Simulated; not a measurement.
# Cl, r2SCAN: a self-consistent calculation at fixed positions

Program: an electronic-structure code (development build), plane waves with its own PAW datasets. The system is an isolated atom, molecule or cluster in a periodic box.

## Input

Lengths are in Å, energies in eV and positions fractional. Keys for the starting density, mixing and convergence are left out.

```yaml
crystal:
  lattice:
    - [10.08007, 0.0, 0.0]
    - [0.0, 11.206833, 0.0]
    - [0.0, 0.0, 11.967366]
  atoms:
    - { symbol: Cl, position: [0.121297, 0.318029, 0.245049] }
kpoints:
  mp_grid: { grid: [1, 1, 1], shift: [0.0, 0.0, 0.0] }
magnetization:
  spin_polarized: false
scf:
  occupations: { method: gaussian, width: 0.1635 }
  lower_state_search: "off"
hamiltonian:
  pseudopotentials: { kind: paw }
  xc: r2scan
basis:
  ecutwfc: 500
```

## Result

- Free energy: -1081.7376 eV per cell, -1081.7376 eV per atom (its zero depends on the PAW datasets)
- Energy extrapolated to zero smearing: -1081.6509 eV per cell
- Valence electrons: 7
- k-points at the start of the run: 1
- Spin: not polarised

Electrons near each atom are the smooth valence density's integral over a sphere (radii in Å: Cl 1.28). The spheres may overlap, only waves up to 11 Å⁻¹ are summed, and the values aren't ionic charges.

| Atom | Electrons |
|---|---|
| Cl 1 | 5.83 |

Long-wave Fourier components of the smooth valence density, as its integral over the cell times exp(-iG·r), in electrons:

| h k l | d, Å | Re | Im |
|---|---|---|---|
| 0 0 1 | 11.967 | 0.21 | -6.67 |
| 0 1 0 | 11.207 | -2.75 | -6.04 |
| 1 0 0 | 10.080 | 4.74 | -4.52 |
| 0 1 1 | 8.180 | -5.84 | 2.44 |
| 0 1 -1 | 8.180 | 5.67 | -2.80 |
| 1 0 1 | 7.710 | -4.17 | -4.65 |
| 1 0 -1 | 7.710 | 4.45 | 4.38 |
| 1 1 0 | 7.495 | -5.76 | -2.31 |
| 1 -1 0 | 7.495 | 2.04 | 5.87 |
| 1 1 1 | 6.352 | -2.37 | 5.43 |
| 1 1 -1 | 6.352 | 2.03 | -5.56 |
| 1 -1 1 | 6.352 | 5.65 | -1.77 |
| 1 -1 -1 | 6.352 | -5.54 | 2.12 |
| 0 0 2 | 5.984 | -5.79 | -0.36 |

This state isn't known to be the ground state.
